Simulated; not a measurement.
# NaSe2, revPBE: a self-consistent calculation at fixed positions

Program: an electronic-structure code (development build), plane waves with its own PAW datasets. The cell is a crystal's, with a point defect. It was generated, and needn't be a real material.

## Input

Lengths are in Å, energies in eV and positions fractional. Keys for the starting density, mixing and convergence are left out.

```yaml
crystal:
  lattice:
    - [2.020432, 3.217927, -0.134376]
    - [-1.902665, 3.149935, 0.014759]
    - [-0.301926, -2.244254, 6.815467]
  atoms:
    - { symbol: Na, position: [0.976501, 0.969399, 0.98558] }
    - { symbol: Se, position: [0.266055, 0.216952, 0.714995] }
    - { symbol: Se, position: [0.705393, 0.754519, 0.260961] }
kpoints:
  mp_grid: { grid: [6, 6, 3], shift: [0.0, 0.5, 0.0] }
magnetization:
  spin_polarized: false
scf:
  occupations: { method: fermi_dirac }
  lower_state_search: "off"
hamiltonian:
  pseudopotentials: { kind: paw }
  xc: revpbe
basis:
  ecutwfc: 420
```

## Result

- Free energy: -12434.1270 eV per cell, -4144.7090 eV per atom (its zero depends on the PAW datasets)
- Energy extrapolated to zero smearing: -12434.0416 eV per cell
- Valence electrons: 41
- k-points at the start of the run: 54
- Spin: not polarised

Electrons near each atom are the smooth valence density's integral over a sphere (radii in Å: Na 1.40, Se 1.40). The spheres may overlap, only waves up to 11 Å⁻¹ are summed, and the values aren't ionic charges.

| Atom | Electrons |
|---|---|
| Na 1 | 8.39 |
| Se 2 | 14.63 |
| Se 3 | 14.62 |

Long-wave Fourier components of the smooth valence density, as its integral over the cell times exp(-iG·r), in electrons:

| h k l | d, Å | Re | Im |
|---|---|---|---|
| 0 0 1 | 6.758 | 3.98 | 0.43 |
| 0 0 2 | 3.379 | -15.1 | -2.09 |
| 1 0 -1 | 3.294 | -14.7 | 0.09 |
| 1 0 0 | 3.293 | 2.45 | 0.62 |
| 0 1 0 | 3.265 | 9.41 | 1.56 |
| 1 1 -1 | 3.159 | 11.4 | 2.18 |
| 0 1 -1 | 3.083 | -15.3 | 0.37 |
| 1 1 0 | 3.005 | -15.0 | -1.63 |
| 0 1 1 | 2.815 | 26.0 | 5.10 |
| 1 1 -2 | 2.737 | 25.3 | 1.54 |
| 1 0 -2 | 2.712 | 15.5 | -0.78 |
| 1 0 1 | 2.711 | 25.9 | 4.79 |
| 0 1 -2 | 2.497 | 9.25 | -0.12 |
| 1 1 1 | 2.462 | 6.76 | 2.86 |

This state isn't known to be the ground state.
